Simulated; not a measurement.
# OK, r2SCAN: a self-consistent calculation at fixed positions

Program: an electronic-structure code (development build), plane waves with its own PAW datasets. The system is an isolated atom, molecule or cluster in a periodic box.

## Input

Lengths are in Å, energies in eV and positions fractional. Keys for the starting density, mixing and convergence are left out.

```yaml
crystal:
  lattice:
    - [8.51672, 0.0, 0.0]
    - [0.0, 11.761522, 0.0]
    - [0.0, 0.0, 11.566353]
  atoms:
    - { symbol: O, position: [0.408188, 0.148378, 0.098162] }
    - { symbol: K, position: [0.418685, 0.226718, 0.846728] }
kpoints:
  mp_grid: { grid: [1, 1, 1], shift: [0.0, 0.0, 0.0] }
magnetization:
  spin_polarized: false
scf:
  occupations: { method: fermi_dirac, width: 0.0184 }
  lower_state_search: "off"
hamiltonian:
  pseudopotentials: { kind: paw }
  xc: r2scan
basis:
  ecutwfc: 500
```

## Result

- Free energy: -2106.0379 eV per cell, -1053.0189 eV per atom (its zero depends on the PAW datasets)
- Energy extrapolated to zero smearing: -2106.0161 eV per cell
- Valence electrons: 15
- k-points at the start of the run: 1
- Spin: not polarised

Electrons near each atom are the smooth valence density's integral over a sphere (radii in Å: O 0.95, K 1.40). The spheres may overlap, only waves up to 11 Å⁻¹ are summed, and the values aren't ionic charges.

| Atom | Electrons |
|---|---|
| O 1 | 5.28 |
| K 2 | 7.77 |

Long-wave Fourier components of the smooth valence density, as its integral over the cell times exp(-iG·r), in electrons:

| h k l | d, Å | Re | Im |
|---|---|---|---|
| 0 1 0 | 11.761 | 5.09 | -13.1 |
| 0 0 1 | 11.566 | 9.93 | 2.66 |
| 1 0 0 | 8.517 | -12.1 | -7.26 |
| 0 1 1 | 8.247 | 6.99 | -9.80 |
| 0 1 -1 | 8.247 | 0.52 | -7.26 |
| 1 1 0 | 6.898 | -10.4 | 8.06 |
| 1 -1 0 | 6.898 | 2.27 | -13.2 |
| 1 0 1 | 6.858 | -6.94 | -7.16 |
| 1 0 -1 | 6.858 | -8.99 | -2.54 |
| 1 1 1 | 5.925 | -10.6 | 4.62 |
| 1 1 -1 | 5.925 | -3.68 | 5.33 |
| 1 -1 1 | 5.925 | 3.22 | -6.45 |
| 1 -1 -1 | 5.925 | -0.89 | -11.1 |
| 0 2 0 | 5.881 | -8.64 | -7.83 |

This state isn't known to be the ground state.
